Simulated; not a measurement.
# Dy2Te6, PBE: a self-consistent calculation at fixed positions

Program: an electronic-structure code (development build), plane waves with its own PAW datasets. The cell is a known structure type with other elements put in, then strained and with its atoms displaced. It was generated, and needn't be a real material.

## Input

Lengths are in Å, energies in eV and positions fractional. Keys for the starting density, mixing and convergence are left out.

```yaml
crystal:
  lattice:
    - [4.196307, -0.007526, 0.025947]
    - [2.120368, -12.601384, -0.005729]
    - [-0.025959, -0.006339, -4.200873]
  atoms:
    - { symbol: Dy, position: [0.200347, 0.670551, 0.755153] }
    - { symbol: Dy, position: [0.881758, 0.339153, 0.279974] }
    - { symbol: Te, position: [0.339527, 0.386319, 0.773463] }
    - { symbol: Te, position: [0.651814, 0.585001, 0.212819] }
    - { symbol: Te, position: [0.344983, 0.157781, 0.243341] }
    - { symbol: Te, position: [0.577418, 0.853291, 0.72902] }
    - { symbol: Te, position: [0.112537, 0.865193, 0.243279] }
    - { symbol: Te, position: [0.923105, 0.148226, 0.793451] }
kpoints:
  mp_grid: { grid: [4, 2, 4], shift: [0.5, 0.0, 0.0] }
magnetization:
  spin_polarized: false
scf:
  occupations: { method: fermi_dirac }
  lower_state_search: "off"
hamiltonian:
  pseudopotentials: { kind: paw }
  xc: pbe
basis:
  ecutwfc: 420
```

## Result

- Free energy: -63088.2252 eV per cell, -7886.0281 eV per atom (its zero depends on the PAW datasets)
- Energy extrapolated to zero smearing: -63087.4863 eV per cell
- Valence electrons: 136
- k-points at the start of the run: 16
- Spin: not polarised

Electrons near each atom are the smooth valence density's integral over a sphere (radii in Å: Dy 1.40, Te 1.40). The spheres may overlap, only waves up to 11 Å⁻¹ are summed, and the values aren't ionic charges.

| Atom | Electrons |
|---|---|
| Dy 1 | 17.95 |
| Dy 2 | 18.05 |
| Te 3 | 14.23 |
| Te 4 | 14.24 |
| Te 5 | 14.25 |
| Te 6 | 14.16 |
| Te 7 | 14.13 |
| Te 8 | 14.20 |

Long-wave Fourier components of the smooth valence density, as its integral over the cell times exp(-iG·r), in electrons:

| h k l | d, Å | Re | Im |
|---|---|---|---|
| 0 1 0 | 12.598 | -7.33 | -3.09 |
| 0 2 0 | 6.299 | -23.4 | 3.79 |
| 0 0 1 | 4.201 | 4.78 | -0.12 |
| 0 3 0 | 4.199 | -5.92 | 4.11 |
| 1 1 0 | 4.141 | 12.3 | -12.3 |
| 1 0 0 | 4.137 | 5.08 | -10.9 |
| 0 1 1 | 3.989 | -14.4 | 0.67 |
| 0 1 -1 | 3.981 | 12.7 | -1.98 |
| 1 2 0 | 3.759 | -14.2 | 8.94 |
| 1 -1 0 | 3.748 | -2.98 | 5.89 |
| 0 2 1 | 3.500 | 6.61 | -12.7 |
| 0 2 -1 | 3.490 | -3.39 | -2.10 |
| 1 3 0 | 3.230 | -3.28 | -6.93 |
| 1 -2 0 | 3.219 | -4.60 | 6.23 |

This state isn't known to be the ground state.
